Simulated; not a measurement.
# Ti2O4, PBE0: a self-consistent calculation at fixed positions

Program: an electronic-structure code (development build), plane waves with its own PAW datasets. The cell is strained, with displaced atoms. It was generated, and needn't be a real material.

## Input

Lengths are in Å, energies in eV and positions fractional. Keys for the starting density, mixing and convergence are left out.

```yaml
crystal:
  lattice:
    - [-1.92509306, 1.85736864, 4.80205357]
    - [1.8122396, -1.91313589, 4.77936315]
    - [1.95799997, 1.9460428, -4.82421973]
  atoms:
    - { symbol: Ti, position: [0.0242401, 0.01311714, 0.01530185], spin: 1.0 }
    - { symbol: Ti, position: [0.74369327, 0.23627639, 0.47531626], spin: 1.0 }
    - { symbol: O, position: [0.19843821, 0.17427271, 0.00101678], spin: 0.0 }
    - { symbol: O, position: [0.9192921, 0.42812297, 0.49639077], spin: 0.0 }
    - { symbol: O, position: [0.57039949, 0.0666236, 0.49566244], spin: 0.0 }
    - { symbol: O, position: [0.81367288, 0.81647, 0.99176426], spin: 0.0 }
kpoints:
  mp_grid: { grid: [3, 3, 4], shift: [0, 0, 0] }
magnetization:
  spin_polarized: true
scf:
  occupations: { method: fermi_dirac }
hamiltonian:
  pseudopotentials: { kind: paw }
  xc: pbe0
basis:
  ecutwfc: 420
```

## Result

The hybrid ran on the mesh above. Its free energy and density were then corrected to a 5×5×7 mesh, by adding the change that a PBE run showed between the two meshes.

- Free energy: -7273.3308 eV per cell, -1212.2218 eV per atom (its zero depends on the PAW datasets)
- Valence electrons: 48
- k-points at the start of the run: 19
- Spin: collinear, with every site's spin moment under 0.01 μB

Electrons near each atom are the smooth valence density's integral over a sphere (radii in Å: Ti 1.40, O 0.95). The spheres may overlap, only waves up to 11 Å⁻¹ are summed, and the values aren't ionic charges.

| Atom | Electrons |
|---|---|
| Ti 1 | 12.53 |
| Ti 2 | 13.00 |
| O 3 | 5.97 |
| O 4 | 5.95 |
| O 5 | 5.93 |
| O 6 | 5.87 |

Long-wave Fourier components of the smooth valence density, as its integral over the cell times exp(-iG·r), in electrons:

| h k l | d, Å | Re | Im |
|---|---|---|---|
| 1 1 -1 | 4.790 | -0.74 | -0.58 |
| 0 1 -1 | 3.548 | 13.1 | 12.3 |
| 1 0 -1 | 3.536 | 10.9 | -13.1 |
| 1 0 0 | 3.521 | 10.8 | 11.1 |
| 0 1 0 | 3.479 | 12.9 | -12.5 |
| 0 0 1 | 2.700 | 0.04 | -1.67 |
| 1 -1 0 | 2.654 | -0.06 | -0.87 |
| 2 1 -2 | 2.465 | -0.44 | -2.34 |
| 1 2 -2 | 2.459 | -2.37 | 1.13 |
| 2 1 -1 | 2.432 | -1.94 | 0.52 |
| 1 2 -1 | 2.409 | -1.73 | -2.94 |
| 2 2 -2 | 2.395 | 8.59 | -1.95 |
| 1 1 -2 | 2.378 | 2.04 | -1.06 |
| 2 0 -1 | 2.330 | 1.58 | -1.26 |

This state isn't known to be the ground state. A hybrid can settle in a wrong state on a partly filled d or f shell, so these values are doubtful.
